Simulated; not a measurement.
# BiErS2, PBE: a self-consistent calculation at fixed positions

Program: an electronic-structure code (development build), plane waves with its own PAW datasets. The cell is a known structure type with other elements put in, then strained and with its atoms displaced. It was generated, and needn't be a real material.

## Input

Lengths are in Å, energies in eV and positions fractional. Keys for the starting density, mixing and convergence are left out.

```yaml
crystal:
  lattice:
    - [1.77669, 3.18509, -0.052468]
    - [-1.958945, 3.290315, -0.055614]
    - [0.066955, -2.28151, 7.753676]
  atoms:
    - { symbol: Bi, position: [0.003121, 0.978035, 0.999411] }
    - { symbol: Er, position: [0.487955, 0.518554, 0.498415] }
    - { symbol: S, position: [0.194429, 0.236195, 0.680047] }
    - { symbol: S, position: [0.784763, 0.773723, 0.314799] }
kpoints:
  mp_grid: { grid: [6, 6, 3], shift: [0.5, 0.0, 0.0] }
magnetization:
  spin_polarized: false
scf:
  occupations: { method: fermi_dirac }
  lower_state_search: "off"
hamiltonian:
  pseudopotentials: { kind: paw }
  xc: pbe
basis:
  ecutwfc: 420
```

## Result

- Free energy: -26290.2296 eV per cell, -6572.5574 eV per atom (its zero depends on the PAW datasets)
- Energy extrapolated to zero smearing: -26289.9639 eV per cell
- Valence electrons: 49
- k-points at the start of the run: 54
- Spin: not polarised

Electrons near each atom are the smooth valence density's integral over a sphere (radii in Å: Bi 1.40, Er 1.40, S 1.32). The spheres may overlap, only waves up to 11 Å⁻¹ are summed, and the values aren't ionic charges.

| Atom | Electrons |
|---|---|
| Bi 1 | 12.54 |
| Er 2 | 20.31 |
| S 3 | 5.45 |
| S 4 | 5.45 |

Long-wave Fourier components of the smooth valence density, as its integral over the cell times exp(-iG·r), in electrons:

| h k l | d, Å | Re | Im |
|---|---|---|---|
| 0 0 1 | 7.715 | -11.4 | -0.22 |
| 0 0 2 | 3.857 | 21.6 | 0.24 |
| 0 1 0 | 3.272 | -6.12 | 2.92 |
| 1 1 -1 | 3.216 | -6.78 | 1.73 |
| 0 1 -1 | 3.200 | 17.6 | -0.53 |
| 1 0 0 | 3.120 | -5.16 | -1.18 |
| 1 1 0 | 3.087 | 17.6 | 0.16 |
| 1 0 -1 | 3.057 | 17.1 | 0.51 |
| 1 1 -2 | 2.862 | 25.8 | -0.03 |
| 0 1 1 | 2.854 | 25.5 | -0.51 |
| 1 0 1 | 2.752 | 24.1 | 1.33 |
| 0 1 -2 | 2.716 | -3.54 | 2.57 |
| 1 0 -2 | 2.627 | -4.34 | -0.85 |
| 1 1 1 | 2.611 | -3.58 | 1.37 |

This state isn't known to be the ground state.
